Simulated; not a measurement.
# CaMg2Bi2, PBE: a self-consistent calculation at fixed positions

Program: an electronic-structure code (development build), plane waves with its own PAW datasets. The cell is strained, with displaced atoms. It was generated, and needn't be a real material.

## Input

Lengths are in Å, energies in eV and positions fractional. Keys for the starting density, mixing and convergence are left out.

```yaml
crystal:
  lattice:
    - [4.558126, -0.004675, 0.111788]
    - [-2.283112, 4.231097, -0.133097]
    - [0.181073, -0.144396, 7.759652]
  atoms:
    - { symbol: Ca, position: [0.968233, 0.995358, 0.97975] }
    - { symbol: Mg, position: [0.386935, 0.688398, 0.630417] }
    - { symbol: Mg, position: [0.694324, 0.32912, 0.344324] }
    - { symbol: Bi, position: [0.3267, 0.640563, 0.257133] }
    - { symbol: Bi, position: [0.639579, 0.310832, 0.778104] }
kpoints:
  mp_grid: { grid: [5, 4, 3], shift: [0.0, 0.0, 0.0] }
magnetization:
  spin_polarized: false
scf:
  occupations: { method: fermi_dirac }
  lower_state_search: "off"
hamiltonian:
  pseudopotentials: { kind: paw }
  xc: pbe
basis:
  ecutwfc: 420
```

## Result

- Free energy: -30459.7584 eV per cell, -6091.9517 eV per atom (its zero depends on the PAW datasets)
- Energy extrapolated to zero smearing: -30459.7561 eV per cell
- Valence electrons: 60
- k-points at the start of the run: 31
- Spin: not polarised

Electrons near each atom are the smooth valence density's integral over a sphere (radii in Å: Ca 1.40, Mg 1.40, Bi 1.40). The spheres may overlap, only waves up to 11 Å⁻¹ are summed, and the values aren't ionic charges.

| Atom | Electrons |
|---|---|
| Ca 1 | 8.41 |
| Mg 2 | 8.86 |
| Mg 3 | 8.93 |
| Bi 4 | 13.09 |
| Bi 5 | 13.06 |

Long-wave Fourier components of the smooth valence density, as its integral over the cell times exp(-iG·r), in electrons:

| h k l | d, Å | Re | Im |
|---|---|---|---|
| 0 0 1 | 7.749 | -0.95 | 0.02 |
| 0 1 0 | 4.227 | -10.6 | -1.10 |
| 1 -1 0 | 4.011 | -9.93 | 3.15 |
| 1 0 0 | 4.008 | -13.4 | 2.39 |
| 0 0 2 | 3.874 | -16.5 | 5.55 |
| 0 1 -1 | 3.769 | 4.45 | -7.28 |
| 0 1 1 | 3.654 | 15.5 | 1.52 |
| 1 -1 1 | 3.652 | 17.1 | -0.05 |
| 1 0 1 | 3.596 | 4.54 | -0.49 |
| 1 0 -1 | 3.525 | 16.5 | 5.09 |
| 1 -1 -1 | 3.478 | 3.45 | -4.91 |
| 0 1 -2 | 2.910 | 0.25 | 3.32 |
| 1 -1 2 | 2.873 | 26.1 | -0.52 |
| 1 0 2 | 2.821 | 2.02 | 2.50 |

This state isn't known to be the ground state.
